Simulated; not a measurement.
# S4Th2, r2SCAN: a self-consistent calculation at fixed positions

Program: an electronic-structure code (development build), plane waves with its own PAW datasets. The cell is a known structure type with other elements put in, then strained and with its atoms displaced. It was generated, and needn't be a real material.

## Input

Lengths are in Å, energies in eV and positions fractional. Keys for the starting density, mixing and convergence are left out.

```yaml
crystal:
  lattice:
    - [4.120025, 0.00206, -0.059826]
    - [0.00206, 3.959386, -0.050074]
    - [-0.12206, -0.102164, 8.208749]
  atoms:
    - { symbol: S, position: [0.996158, 0.957483, 0.994278] }
    - { symbol: S, position: [0.524051, 0.433006, 0.007517] }
    - { symbol: S, position: [0.480534, 0.024839, 0.646097] }
    - { symbol: S, position: [0.022579, 0.525356, 0.37873] }
    - { symbol: Th, position: [0.507735, 0.973213, 0.252452] }
    - { symbol: Th, position: [0.95041, 0.506868, 0.735367] }
kpoints:
  mp_grid: { grid: [5, 5, 3], shift: [0.5, 0.5, 0.0] }
magnetization:
  spin_polarized: false
scf:
  occupations: { method: fermi_dirac }
  lower_state_search: "off"
hamiltonian:
  pseudopotentials: { kind: paw }
  xc: r2scan
total_charge: 1
basis:
  ecutwfc: 500
```

## Result

- Free energy: -30136.0162 eV per cell, -5022.6694 eV per atom (its zero depends on the PAW datasets)
- Energy extrapolated to zero smearing: -30135.9862 eV per cell
- Valence electrons: 47
- k-points at the start of the run: 38
- Spin: not polarised

Electrons near each atom are the smooth valence density's integral over a sphere (radii in Å: S 1.32, Th 1.40). The spheres may overlap, only waves up to 11 Å⁻¹ are summed, and the values aren't ionic charges.

| Atom | Electrons |
|---|---|
| S 1 | 5.32 |
| S 2 | 5.33 |
| S 3 | 5.38 |
| S 4 | 5.35 |
| Th 5 | 8.35 |
| Th 6 | 8.37 |

Long-wave Fourier components of the smooth valence density, as its integral over the cell times exp(-iG·r), in electrons:

| h k l | d, Å | Re | Im |
|---|---|---|---|
| 0 0 1 | 8.204 | 2.55 | 0.46 |
| 1 0 0 | 4.119 | -0.27 | 1.86 |
| 0 0 2 | 4.102 | -5.21 | -0.93 |
| 0 1 0 | 3.958 | 0.12 | 0.75 |
| 1 0 -1 | 3.725 | 0.62 | -4.44 |
| 1 0 1 | 3.638 | -2.12 | 6.39 |
| 0 1 -1 | 3.601 | -0.40 | 4.28 |
| 0 1 1 | 3.531 | 2.31 | -5.24 |
| 1 0 -2 | 2.950 | 0.75 | -5.66 |
| 0 1 -2 | 2.885 | 0.33 | 2.77 |
| 1 0 2 | 2.865 | 1.27 | 3.80 |
| 1 1 0 | 2.855 | -6.87 | 0.87 |
| 1 -1 0 | 2.853 | -7.00 | -3.11 |
| 0 1 2 | 2.813 | -1.53 | -4.42 |

This state isn't known to be the ground state.
